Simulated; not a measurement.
# Pt2F8, r2SCAN: a self-consistent calculation at fixed positions

Program: an electronic-structure code (development build), plane waves with its own PAW datasets. The cell is strained, with displaced atoms. It was generated, and needn't be a real material.

## Input

Lengths are in Å, energies in eV and positions fractional. Keys for the starting density, mixing and convergence are left out.

```yaml
crystal:
  lattice:
    - [-0.028961, 4.60013, 2.858278]
    - [-0.06889, -4.639001, 2.921457]
    - [4.915735, 0.040058, -2.972009]
  atoms:
    - { symbol: Pt, position: [0.988432, 0.990378, 0.990956] }
    - { symbol: Pt, position: [0.750118, 0.2463, 0.498698] }
    - { symbol: F, position: [0.289018, 0.016268, 0.30622] }
    - { symbol: F, position: [0.67799, 0.952387, 0.663464] }
    - { symbol: F, position: [0.709649, 0.937876, 0.182597] }
    - { symbol: F, position: [0.746818, 0.50167, 0.809167] }
    - { symbol: F, position: [0.761363, 0.497627, 0.334362] }
    - { symbol: F, position: [0.160105, 0.443325, 0.669449] }
    - { symbol: F, position: [0.19863, 0.410817, 0.175167] }
    - { symbol: F, position: [0.218708, 0.001385, 0.82608] }
kpoints:
  mp_grid: { grid: [4, 4, 4], shift: [0.5, 0.5, 0.0] }
magnetization:
  spin_polarized: false
scf:
  occupations: { method: gaussian, width: 0.2879 }
  lower_state_search: "off"
hamiltonian:
  pseudopotentials: { kind: paw }
  xc: r2scan
basis:
  ecutwfc: 500
```

## Result

- Free energy: -31542.1457 eV per cell, -3154.2146 eV per atom (its zero depends on the PAW datasets)
- Energy extrapolated to zero smearing: -31542.1457 eV per cell
- Valence electrons: 92
- k-points at the start of the run: 32
- Spin: not polarised

Electrons near each atom are the smooth valence density's integral over a sphere (radii in Å: Pt 1.40, F 0.96). The spheres may overlap, only waves up to 11 Å⁻¹ are summed, and the values aren't ionic charges.

| Atom | Electrons |
|---|---|
| Pt 1 | 17.63 |
| Pt 2 | 17.76 |
| F 3 | 6.75 |
| F 4 | 6.70 |
| F 5 | 6.74 |
| F 6 | 6.73 |
| F 7 | 6.71 |
| F 8 | 6.80 |
| F 9 | 6.74 |
| F 10 | 6.83 |

Long-wave Fourier components of the smooth valence density, as the integral over the cell of the density times exp(-iG·r), in electrons:

| h k l | d, Å | Re | Im |
|---|---|---|---|
| 0 0 1 | 4.865 | -1.09 | 0.32 |
| 1 -1 0 | 4.619 | 0.11 | 0.27 |
| 0 1 -1 | 4.456 | 16.0 | 14.7 |
| 1 0 -1 | 4.397 | 14.8 | -17.8 |
| 0 1 0 | 4.338 | 14.1 | -14.7 |
| 1 0 0 | 4.313 | 14.5 | 15.0 |
| 1 -1 1 | 3.364 | 26.6 | -1.27 |
| 1 -1 -1 | 3.336 | 25.5 | -0.16 |
| 1 1 -1 | 2.888 | 0.92 | -2.22 |
| 0 1 -2 | 2.751 | 9.47 | -8.54 |
| 1 0 -2 | 2.730 | 9.98 | 9.88 |
| 1 0 1 | 2.670 | 9.67 | -8.15 |
| 0 1 1 | 2.669 | 9.29 | 9.41 |
| 1 -2 1 | 2.647 | 9.63 | 9.67 |

This state isn't known to be the ground state.
